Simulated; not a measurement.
# CdN2Br2, a composed functional: a self-consistent calculation at fixed positions

Program: an electronic-structure code (development build), plane waves with its own PAW datasets. The cell is strained, with displaced atoms. It was generated, and needn't be a real material.

## Input

Lengths are in Å, energies in eV and positions fractional. Keys for the starting density, mixing and convergence are left out.

```yaml
crystal:
  lattice:
    - [4.578285, 4.241539, -0.279553]
    - [4.292227, -3.955481, 0.232398]
    - [0.022778, 0.247293, -4.209552]
  atoms:
    - { symbol: Cd, position: [0.958053, 0.038874, 0.99467] }
    - { symbol: "N", position: [0.280152, 0.744327, 0.059117] }
    - { symbol: "N", position: [0.758387, 0.267121, 0.997238] }
    - { symbol: Br, position: [0.243389, 0.233559, 0.43879] }
    - { symbol: Br, position: [0.732457, 0.779451, 0.522115] }
kpoints:
  mp_grid: { grid: [3, 3, 4], shift: [0.5, 0.5, 0.0] }
magnetization:
  spin_polarized: false
scf:
  occupations: { method: cold, width: 0.0123 }
  lower_state_search: "off"
hamiltonian:
  pseudopotentials: { kind: paw }
  xc:
    exchange: { pbe: { weight: 1.0, kappa: 1.245, mu: 0.1796 } }
    correlation: pbesol
basis:
  ecutwfc: 420
```

## Result

- Free energy: -14531.6826 eV per cell, -2906.3365 eV per atom (its zero depends on the PAW datasets)
- Energy extrapolated to zero smearing: -14531.6828 eV per cell
- Valence electrons: 44
- k-points at the start of the run: 19
- Spin: not polarised

Electrons near each atom are the smooth valence density's integral over a sphere (radii in Å: Cd 1.40, N 1.02, Br 1.40). The spheres may overlap, only waves up to 11 Å⁻¹ are summed, and the values aren't ionic charges.

| Atom | Electrons |
|---|---|
| Cd 1 | 19.09 |
| N 2 | 4.06 |
| N 3 | 4.52 |
| Br 4 | 5.81 |
| Br 5 | 5.82 |

Long-wave Fourier components of the smooth valence density, as its integral over the cell times exp(-iG·r), in electrons:

| h k l | d, Å | Re | Im |
|---|---|---|---|
| 1 0 0 | 6.201 | 16.1 | 4.76 |
| 0 1 0 | 5.804 | 17.9 | -4.32 |
| 1 1 0 | 4.428 | 15.1 | -1.31 |
| 0 0 1 | 4.186 | 15.1 | -1.88 |
| 1 -1 0 | 4.070 | 14.2 | 9.22 |
| 1 0 1 | 3.633 | 10.7 | 4.66 |
| 0 1 -1 | 3.537 | 13.0 | -4.56 |
| 1 0 -1 | 3.326 | 16.6 | 3.29 |
| 0 1 1 | 3.269 | 12.0 | -3.44 |
| 1 -1 1 | 3.111 | 0.07 | 7.19 |
| 2 0 0 | 3.100 | -0.29 | 7.51 |
| 1 1 1 | 3.049 | 24.9 | -0.55 |
| 1 1 -1 | 3.035 | 25.5 | -0.58 |
| 0 2 0 | 2.902 | 0.42 | -5.28 |

This state isn't known to be the ground state.
